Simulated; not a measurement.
# C4La2B4, r2SCAN: a self-consistent calculation at fixed positions

Program: an electronic-structure code (development build), plane waves with its own PAW datasets. The cell is strained, with displaced atoms. It was generated, and needn't be a real material.

## Input

Lengths are in Å, energies in eV and positions fractional. Keys for the starting density, mixing and convergence are left out.

```yaml
crystal:
  lattice:
    - [3.826263, 0.15625, -0.029276]
    - [0.15625, 3.77672, 0.063613]
    - [-0.060698, 0.131888, 8.118914]
  atoms:
    - { symbol: C, position: [0.176864, 0.517477, 0.259947] }
    - { symbol: C, position: [0.509704, 0.810721, 0.756952] }
    - { symbol: C, position: [0.83245, 0.492123, 0.247756] }
    - { symbol: C, position: [0.504675, 0.164765, 0.743298] }
    - { symbol: La, position: [0.011921, 0.999599, 0.997238] }
    - { symbol: La, position: [0.007738, 0.004166, 0.503893] }
    - { symbol: B, position: [0.485605, 0.239765, 0.262811] }
    - { symbol: B, position: [0.234604, 0.495514, 0.75699] }
    - { symbol: B, position: [0.517145, 0.773777, 0.247158] }
    - { symbol: B, position: [0.763709, 0.499684, 0.750911] }
kpoints:
  mp_grid: { grid: [5, 5, 3], shift: [0.0, 0.0, 0.5] }
magnetization:
  spin_polarized: false
scf:
  occupations: { method: gaussian, width: 0.0652 }
  lower_state_search: "off"
hamiltonian:
  pseudopotentials: { kind: paw }
  xc: r2scan
basis:
  ecutwfc: 500
```

## Result

- Free energy: -14164.7467 eV per cell, -1416.4747 eV per atom (its zero depends on the PAW datasets)
- Energy extrapolated to zero smearing: -14164.7415 eV per cell
- Valence electrons: 50
- k-points at the start of the run: 38
- Spin: not polarised

Electrons near each atom are the smooth valence density's integral over a sphere (radii in Å: C 1.06, La 1.40, B 1.15). The spheres may overlap, only waves up to 11 Å⁻¹ are summed, and the values aren't ionic charges.

| Atom | Electrons |
|---|---|
| C 1 | 4.63 |
| C 2 | 4.69 |
| C 3 | 4.58 |
| C 4 | 4.58 |
| La 5 | 8.28 |
| La 6 | 8.29 |
| B 7 | 3.54 |
| B 8 | 3.52 |
| B 9 | 3.51 |
| B 10 | 3.67 |

Long-wave Fourier components of the smooth valence density, as the integral over the cell of the density times exp(-iG·r), in electrons:

| h k l | d, Å | Re | Im |
|---|---|---|---|
| 0 0 1 | 8.115 | -0.21 | 0.41 |
| 0 0 2 | 4.057 | -7.81 | 0.66 |
| 1 0 0 | 3.816 | 4.84 | -0.48 |
| 0 1 0 | 3.766 | 4.62 | 0.16 |
| 1 0 -1 | 3.476 | 0.33 | 3.87 |
| 0 1 1 | 3.461 | 0.04 | 4.53 |
| 1 0 1 | 3.431 | -0.23 | -3.83 |
| 0 1 -1 | 3.372 | 0.00 | -3.42 |
| 0 1 2 | 2.808 | 11.7 | -0.74 |
| 1 0 -2 | 2.804 | 11.2 | -0.52 |
| 1 1 0 | 2.798 | 2.13 | -0.45 |
| 1 0 2 | 2.756 | 11.7 | -0.71 |
| 0 1 -2 | 2.714 | 11.2 | 0.06 |
| 0 0 3 | 2.705 | 0.34 | 0.38 |

This state isn't known to be the ground state.
